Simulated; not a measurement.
# OCNH5, r2SCAN: a self-consistent calculation at fixed positions

Program: an electronic-structure code (development build), plane waves with its own PAW datasets. The system is an isolated atom, molecule or cluster in a periodic box.

## Input

Lengths are in Å, energies in eV and positions fractional. Keys for the starting density, mixing and convergence are left out.

```yaml
crystal:
  lattice:
    - [12.375396, 0.0, 0.0]
    - [0.0, 11.27956, 0.0]
    - [0.0, 0.0, 10.933615]
  atoms:
    - { symbol: O, position: [0.395890481, 0.563142597, 0.51001406], spin: 0.3333 }
    - { symbol: C, position: [0.459516756, 0.458627349, 0.482988473], spin: 0.3333 }
    - { symbol: "N", position: [0.56729958, 0.489110071, 0.448995326], spin: 0.3333 }
    - { symbol: H, position: [0.425544826, 0.597976562, 0.566954679], spin: 0.0 }
    - { symbol: H, position: [0.421696832, 0.402023438, 0.423740343], spin: 0.0 }
    - { symbol: H, position: [0.464453049, 0.413371801, 0.576976065], spin: 0.0 }
    - { symbol: H, position: [0.601951356, 0.415984889, 0.423023935], spin: 0.0 }
    - { symbol: H, position: [0.604109519, 0.536826761, 0.516818656], spin: 0.0 }
kpoints:
  mp_grid: { grid: [1, 1, 1], shift: [0.0, 0.0, 0.0] }
magnetization:
  spin_polarized: true
scf:
  occupations: { method: fermi_dirac }
hamiltonian:
  pseudopotentials: { kind: paw }
  xc: r2scan
basis:
  ecutwfc: 500
total_charge: 1
```

## Result

- Free energy: -1276.3417 eV per cell, -159.5427 eV per atom (its zero depends on the PAW datasets)
- Energy extrapolated to zero smearing: -1276.3402 eV per cell
- Valence electrons: 19
- k-points at the start of the run: 1
- Spin: collinear
- Total spin moment of the cell: about 1.0 μB

Electrons near each atom are the smooth valence density's integral over a sphere (radii in Å: O 0.95, C 1.06, N 1.02, H 0.66). The spheres may overlap, only waves up to 11 Å⁻¹ are summed, and the values aren't ionic charges. The spin moments are the program's own, from other spheres that don't overlap.

| Atom | Electrons | Spin moment, μB |
|---|---|---|
| O 1 | 6.05 | 0.04 |
| C 2 | 4.85 | 0.01 |
| N 3 | 5.40 | 0.16 |
| H 4 | 1.52 | 0.00 |
| H 5 | 0.96 | 0.01 |
| H 6 | 0.75 | 0.10 |
| H 7 | 1.03 | 0.00 |
| H 8 | 0.92 | 0.00 |

Long-wave Fourier components of the smooth valence density, as its integral over the cell times exp(-iG·r), in electrons:

| h k l | d, Å | Re | Im |
|---|---|---|---|
| 1 0 0 | 12.375 | -16.2 | -2.68 |
| 0 1 0 | 11.280 | -17.4 | 0.37 |
| 0 0 1 | 10.934 | -17.8 | -1.56 |
| 1 1 0 | 8.336 | 16.1 | 2.21 |
| 1 -1 0 | 8.336 | 13.5 | 2.22 |
| 1 0 1 | 8.194 | 16.2 | 4.05 |
| 1 0 -1 | 8.194 | 14.3 | 1.25 |
| 0 1 1 | 7.851 | 15.6 | 1.02 |
| 0 1 -1 | 7.851 | 17.0 | -1.98 |
| 1 1 1 | 6.629 | -15.5 | -3.36 |
| 1 1 -1 | 6.629 | -14.9 | -0.84 |
| 1 -1 1 | 6.629 | -14.1 | -3.77 |
| 1 -1 -1 | 6.629 | -11.3 | -0.88 |
| 2 0 0 | 6.188 | 9.35 | 3.97 |

This state isn't known to be the ground state.
